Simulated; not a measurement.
# Al2Ca3SiB, r2SCAN: a self-consistent calculation at fixed positions

Program: an electronic-structure code (development build), plane waves with its own PAW datasets. The cell is a crystal's, with a point defect. It was generated, and needn't be a real material.

## Input

Lengths are in Å, energies in eV and positions fractional. Keys for the starting density, mixing and convergence are left out.

```yaml
crystal:
  lattice:
    - [0.080543, -0.058612, 4.425092]
    - [3.952914, 0.003738, 0.070405]
    - [1.944709, 9.130563, -2.294158]
  atoms:
    - { symbol: Al, position: [0.424129, 0.061838, 0.867251] }
    - { symbol: Al, position: [0.595025, 0.909735, 0.14702] }
    - { symbol: Ca, position: [0.210594, 0.745242, 0.357792] }
    - { symbol: Ca, position: [0.700957, 0.103403, 0.606307] }
    - { symbol: Ca, position: [0.002234, 0.486598, 0.972847] }
    - { symbol: Si, position: [0.351255, 0.649737, 0.687008] }
    - { symbol: B, position: [0.595687, 0.334913, 0.266299] }
kpoints:
  mp_grid: { grid: [4, 5, 2], shift: [0.5, 0.0, 0.0] }
magnetization:
  spin_polarized: false
scf:
  occupations: { method: fermi_dirac }
  lower_state_search: "off"
hamiltonian:
  pseudopotentials: { kind: paw }
  xc: r2scan
basis:
  ecutwfc: 500
```

## Result

- Free energy: -7341.9208 eV per cell, -1048.8458 eV per atom (its zero depends on the PAW datasets)
- Energy extrapolated to zero smearing: -7341.8800 eV per cell
- Valence electrons: 43
- k-points at the start of the run: 20
- Spin: not polarised

Electrons near each atom are the smooth valence density's integral over a sphere (radii in Å: Al 1.40, Ca 1.40, Si 1.40, B 1.15). The spheres may overlap, only waves up to 11 Å⁻¹ are summed, and the values aren't ionic charges.

| Atom | Electrons |
|---|---|
| Al 1 | 2.18 |
| Al 2 | 2.20 |
| Ca 3 | 8.45 |
| Ca 4 | 8.55 |
| Ca 5 | 8.42 |
| Si 6 | 3.39 |
| B 7 | 2.44 |

Long-wave Fourier components of the smooth valence density, as its integral over the cell times exp(-iG·r), in electrons:

| h k l | d, Å | Re | Im |
|---|---|---|---|
| 0 0 1 | 9.097 | -2.30 | 0.42 |
| 0 0 2 | 4.548 | 2.54 | 1.24 |
| 1 0 -1 | 4.323 | 12.5 | 0.43 |
| 1 0 0 | 4.271 | 1.18 | -0.61 |
| 0 1 1 | 3.863 | -3.34 | 0.35 |
| 0 1 0 | 3.859 | -1.65 | 2.15 |
| 1 0 -2 | 3.618 | -3.97 | -3.43 |
| 1 0 1 | 3.529 | 0.78 | -1.35 |
| 0 1 2 | 3.314 | -10.7 | -8.47 |
| 0 1 -1 | 3.307 | -13.3 | -3.88 |
| 0 0 3 | 3.032 | 13.1 | 6.47 |
| 1 1 0 | 3.000 | 3.07 | 6.92 |
| 1 -1 -1 | 2.895 | 5.92 | -1.58 |
| 1 1 -1 | 2.863 | -9.74 | -1.22 |

This state isn't known to be the ground state.
